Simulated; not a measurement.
# Lu4In4Rh4, r2SCAN: a self-consistent calculation at fixed positions

Program: an electronic-structure code (development build), plane waves with its own PAW datasets. The cell matches entry 1534746 of the Crystallography Open Database, at 1.029 times its volume per atom.

## Input

Lengths are in Å, energies in eV and positions fractional. Keys for the starting density, mixing and convergence are left out.

```yaml
crystal:
  lattice:
    - [6.969699, 0.0, 0.0]
    - [0.0, 4.171117, 0.0]
    - [0.0, 0.0, 8.563956]
  atoms:
    - { symbol: Lu, position: [0.03837, 0.25, 0.82488] }
    - { symbol: Lu, position: [0.46163, 0.75, 0.32488] }
    - { symbol: Lu, position: [0.53837, 0.25, 0.67512] }
    - { symbol: Lu, position: [0.96163, 0.75, 0.17512] }
    - { symbol: In, position: [0.14215, 0.25, 0.44103] }
    - { symbol: In, position: [0.35785, 0.75, 0.94103] }
    - { symbol: In, position: [0.64215, 0.25, 0.05897] }
    - { symbol: In, position: [0.85785, 0.75, 0.55897] }
    - { symbol: Rh, position: [0.74589, 0.25, 0.36541] }
    - { symbol: Rh, position: [0.75411, 0.75, 0.86541] }
    - { symbol: Rh, position: [0.24589, 0.25, 0.13459] }
    - { symbol: Rh, position: [0.25411, 0.75, 0.63459] }
kpoints:
  mp_grid: { grid: [3, 4, 2], shift: [0.0, 0.5, 0.0] }
magnetization:
  spin_polarized: false
scf:
  occupations: { method: fermi_dirac, width: 0.0443 }
  lower_state_search: "off"
hamiltonian:
  pseudopotentials: { kind: paw }
  xc: r2scan
basis:
  ecutwfc: 500
```

## Result

- Free energy: -107092.8352 eV per cell, -8924.4029 eV per atom (its zero depends on the PAW datasets)
- Energy extrapolated to zero smearing: -107092.8054 eV per cell
- Valence electrons: 220
- k-points at the start of the run: 8
- Spin: not polarised

Electrons near each atom are the smooth valence density's integral over a sphere (radii in Å: Lu 1.40, In 1.40, Rh 1.40). The spheres may overlap, only waves up to 11 Å⁻¹ are summed, and the values aren't ionic charges.

| Atom | Electrons |
|---|---|
| Lu 1 | 22.83 |
| Lu 2 | 22.83 |
| Lu 3 | 22.83 |
| Lu 4 | 22.83 |
| In 5 | 11.64 |
| In 6 | 11.64 |
| In 7 | 11.64 |
| In 8 | 11.64 |
| Rh 9 | 16.36 |
| Rh 10 | 16.36 |
| Rh 11 | 16.36 |
| Rh 12 | 16.36 |

Long-wave Fourier components of the smooth valence density, as the integral over the cell of the density times exp(-iG·r), in electrons:

| h k l | d, Å | Re | Im |
|---|---|---|---|
| 1 0 1 | 5.406 | 14.2 | 0.00 |
| 1 0 -1 | 5.406 | 14.2 | 0.00 |
| 0 0 2 | 4.282 | -25.6 | 0.00 |
| 0 1 1 | 3.750 | 17.6 | 0.00 |
| 0 1 -1 | 3.750 | -17.6 | 0.00 |
| 1 0 2 | 3.648 | -16.1 | 0.00 |
| 1 0 -2 | 3.648 | 16.1 | 0.00 |
| 2 0 0 | 3.485 | 10.1 | 0.00 |
| 1 1 1 | 3.302 | -14.8 | 0.00 |
| 1 1 -1 | 3.302 | -14.8 | 0.00 |
| 1 -1 1 | 3.302 | 14.8 | 0.00 |
| 1 -1 -1 | 3.302 | 14.8 | 0.00 |
| 2 0 1 | 3.228 | 16.3 | 0.00 |
| 2 0 -1 | 3.228 | -16.3 | 0.00 |

This state isn't known to be the ground state.
